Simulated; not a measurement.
# I3NSc6, B3LYP5: a self-consistent calculation at fixed positions

Program: an electronic-structure code (development build), plane waves with its own PAW datasets. The cell is a known structure type with other elements put in, at an estimated volume. It was generated, and needn't be a real material.

## Input

Lengths are in Å, energies in eV and positions fractional. Keys for the starting density, mixing and convergence are left out.

```yaml
crystal:
  lattice:
    - [0.0, 5.116154, 5.116154]
    - [5.116154, 0.0, 5.116154]
    - [5.116154, 5.116154, 0.0]
  atoms:
    - { symbol: I, position: [0.0, 0.0, 0.0] }
    - { symbol: I, position: [0.25, 0.25, 0.25] }
    - { symbol: I, position: [0.75, 0.75, 0.75] }
    - { symbol: "N", position: [0.5, 0.5, 0.5] }
    - { symbol: Sc, position: [0.6779, 0.3221, 0.6779] }
    - { symbol: Sc, position: [0.6779, 0.3221, 0.3221] }
    - { symbol: Sc, position: [0.3221, 0.6779, 0.3221] }
    - { symbol: Sc, position: [0.3221, 0.6779, 0.6779] }
    - { symbol: Sc, position: [0.6779, 0.6779, 0.3221] }
    - { symbol: Sc, position: [0.3221, 0.3221, 0.6779] }
kpoints:
  mp_grid: { grid: [2, 2, 2], shift: [0, 0, 0] }
magnetization:
  spin_polarized: false
scf:
  occupations: { method: fermi_dirac, width: 0.1391 }
hamiltonian:
  pseudopotentials: { kind: paw }
  xc: b3lyp5
basis:
  ecutwfc: 420
```

## Result

The hybrid ran on the mesh above. Its free energy and density were then corrected to a 3×3×3 mesh, by adding the change that a BLYP run showed between the two meshes.

- Free energy: -35782.0652 eV per cell, -3578.2065 eV per atom (its zero depends on the PAW datasets)
- Valence electrons: 122
- k-points at the start of the run: 3
- Spin: not polarised

Electrons near each atom are the smooth valence density's integral over a sphere (radii in Å: I 1.40, N 1.02, Sc 1.40). The spheres may overlap, only waves up to 11 Å⁻¹ are summed, and the values aren't ionic charges.

| Atom | Electrons |
|---|---|
| I 1 | 15.18 |
| I 2 | 15.06 |
| I 3 | 15.06 |
| N 4 | 5.99 |
| Sc 5 | 10.44 |
| Sc 6 | 10.44 |
| Sc 7 | 10.44 |
| Sc 8 | 10.44 |
| Sc 9 | 10.44 |
| Sc 10 | 10.44 |

Long-wave Fourier components of the smooth valence density, as its integral over the cell times exp(-iG·r), in electrons:

| h k l | d, Å | Re | Im |
|---|---|---|---|
| 0 0 1 | 5.908 | -14.7 | 0.00 |
| 0 1 0 | 5.908 | -14.7 | 0.00 |
| 1 0 0 | 5.908 | -14.7 | 0.00 |
| 1 1 1 | 5.908 | -14.7 | 0.00 |
| 0 1 1 | 5.116 | 15.1 | 0.00 |
| 1 0 1 | 5.116 | 15.1 | 0.00 |
| 1 1 0 | 5.116 | 15.1 | 0.00 |
| 1 2 1 | 3.618 | 36.1 | 0.00 |
| 2 1 1 | 3.618 | 36.1 | 0.00 |
| 0 1 -1 | 3.618 | 36.1 | 0.00 |
| 1 0 -1 | 3.618 | 36.1 | 0.00 |
| 1 1 2 | 3.618 | 36.1 | 0.00 |
| 1 -1 0 | 3.618 | 36.1 | 0.00 |
| 0 1 2 | 3.085 | 8.05 | 0.00 |

This state isn't known to be the ground state.
